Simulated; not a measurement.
# As2Sb2C8, a composed functional: a self-consistent calculation at fixed positions

Program: an electronic-structure code (development build), plane waves with its own PAW datasets. The cell is a known structure type with other elements put in, at an estimated volume, with no exact symmetry. It was generated, and needn't be a real material.

## Input

Lengths are in Å, energies in eV and positions fractional. Keys for the starting density, mixing and convergence are left out.

```yaml
crystal:
  lattice:
    - [4.7773095, 0.01770825, 0.05620426]
    - [0.02557992, 6.86823025, -0.00926871]
    - [-0.26536638, -0.00830284, 5.33183016]
  atoms:
    - { symbol: As, position: [0.710356, 0.250767, 0.110179] }
    - { symbol: As, position: [0.280622, 0.750157, 0.890797] }
    - { symbol: Sb, position: [0.203267, 0.255513, 0.669927] }
    - { symbol: Sb, position: [0.793443, 0.750624, 0.330285] }
    - { symbol: C, position: [0.835173, 0.245672, 0.814562] }
    - { symbol: C, position: [0.168642, 0.752592, 0.180108] }
    - { symbol: C, position: [0.361876, 0.251951, 0.036047] }
    - { symbol: C, position: [0.636604, 0.752661, 0.965843] }
    - { symbol: C, position: [0.810426, 0.06653, 0.28112] }
    - { symbol: C, position: [0.191992, 0.5623, 0.709766] }
    - { symbol: C, position: [0.194339, 0.931634, 0.715431] }
    - { symbol: C, position: [0.802485, 0.437981, 0.289019] }
kpoints:
  mp_grid: { grid: [4, 3, 4], shift: [0.0, 0.0, 0.5] }
magnetization:
  spin_polarized: false
scf:
  occupations: { method: methfessel_paxton, width: 0.0909 }
  lower_state_search: "off"
hamiltonian:
  pseudopotentials: { kind: paw }
  xc: { exchange: { pbe: 0.46, slater: 0.54 }, correlation: pbesol }
basis:
  ecutwfc: 420
```

## Result

- Free energy: -24276.4902 eV per cell, -2023.0408 eV per atom (its zero depends on the PAW datasets)
- Energy extrapolated to zero smearing: -24276.4904 eV per cell
- Valence electrons: 92
- k-points at the start of the run: 24
- Spin: not polarised

Electrons near each atom are the smooth valence density's integral over a sphere (radii in Å: As 1.40, Sb 1.40, C 1.06). The spheres may overlap, only waves up to 11 Å⁻¹ are summed, and the values aren't ionic charges.

| Atom | Electrons |
|---|---|
| As 1 | 16.68 |
| As 2 | 16.76 |
| Sb 3 | 13.54 |
| Sb 4 | 13.49 |
| C 5 | 3.88 |
| C 6 | 3.95 |
| C 7 | 3.81 |
| C 8 | 3.75 |
| C 9 | 3.88 |
| C 10 | 3.84 |
| C 11 | 3.90 |
| C 12 | 3.83 |

Long-wave Fourier components of the smooth valence density, as its integral over the cell times exp(-iG·r), in electrons:

| h k l | d, Å | Re | Im |
|---|---|---|---|
| 0 1 0 | 6.868 | -0.37 | 0.05 |
| 0 0 1 | 5.335 | 14.3 | -0.07 |
| 1 0 0 | 4.774 | 4.72 | -0.16 |
| 0 1 -1 | 4.219 | -3.28 | 0.38 |
| 0 1 1 | 4.207 | 4.14 | -0.21 |
| 1 1 0 | 3.934 | 7.06 | 0.74 |
| 1 -1 0 | 3.907 | -6.99 | 0.00 |
| 1 0 -1 | 3.627 | -45.0 | -0.89 |
| 1 0 1 | 3.492 | 25.1 | 0.43 |
| 0 2 0 | 3.434 | -44.1 | 1.00 |
| 1 1 -1 | 3.217 | 12.9 | 0.51 |
| 1 -1 -1 | 3.197 | -11.9 | -0.24 |
| 1 1 1 | 3.117 | 29.6 | 0.28 |
| 1 -1 1 | 3.109 | -30.1 | -0.96 |

This state isn't known to be the ground state.
